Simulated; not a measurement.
# Zr2Au, HSE06 with spin-orbit coupling: a self-consistent calculation at fixed positions

Program: an electronic-structure code (development build), plane waves with its own PAW datasets. The cell is strained, with displaced atoms. It was generated, and needn't be a real material.

## Input

Lengths are in Å, energies in eV and positions fractional. Keys for the starting density, mixing and convergence are left out.

```yaml
crystal:
  lattice:
    - [-0.007177, 3.23225, 0.01236]
    - [3.293891, -0.007177, 0.009086]
    - [1.62739, 1.590817, -5.839203]
  atoms:
    - { symbol: Zr, position: [0.318196, 0.285021, 0.321979] }
    - { symbol: Zr, position: [0.644771, 0.555016, 0.728752] }
    - { symbol: Au, position: [0.011502, 0.071184, 0.979206] }
kpoints:
  mp_grid: { grid: [4, 3, 2], shift: [0, 0, 0] }
magnetization:
  noncollinear: true
  spin_orbit: true
scf:
  occupations: { method: gaussian, width: 0.1125 }
hamiltonian:
  pseudopotentials: { kind: paw_fr }
  xc: hse06
basis:
  ecutwfc: 420
```

## Result

The hybrid ran on the mesh above. Its free energy and density were then corrected to a 6×6×3 mesh, by adding the change that a PBE run showed between the two meshes.

- Free energy: -21536.1256 eV per cell, -7178.7085 eV per atom (its zero depends on the PAW datasets)
- Valence electrons: 43
- k-points at the start of the run: 14
- Spin: spinor wavefunctions, with every site's spin moment under 0.01 μB

Electrons near each atom are the smooth valence density's integral over a sphere (radii in Å: Zr 1.40, Au 1.40). The spheres may overlap, only waves up to 11 Å⁻¹ are summed, and the values aren't ionic charges.

| Atom | Electrons |
|---|---|
| Zr 1 | 9.90 |
| Zr 2 | 10.21 |
| Au 3 | 18.25 |

Long-wave Fourier components of the smooth valence density, as its integral over the cell times exp(-iG·r), in electrons:

| h k l | d, Å | Re | Im |
|---|---|---|---|
| 0 0 1 | 5.850 | 10.8 | 3.07 |
| 0 1 0 | 3.175 | 3.83 | -9.35 |
| 0 1 1 | 3.166 | 5.49 | -6.12 |
| 1 0 0 | 3.122 | 5.80 | -1.55 |
| 1 0 1 | 3.109 | 3.93 | 1.00 |
| 0 0 2 | 2.925 | 2.11 | 5.97 |
| 0 1 -1 | 2.523 | 14.8 | -0.19 |
| 0 1 2 | 2.510 | 18.2 | -0.21 |
| 1 0 -1 | 2.498 | 18.0 | 0.44 |
| 1 0 2 | 2.479 | 17.4 | 0.17 |
| 1 -1 0 | 2.312 | 15.5 | 0.19 |
| 1 1 1 | 2.302 | 15.2 | 0.27 |
| 1 -1 -1 | 2.151 | 4.46 | 2.63 |
| 1 -1 1 | 2.149 | 6.16 | 4.24 |

This state isn't known to be the ground state.
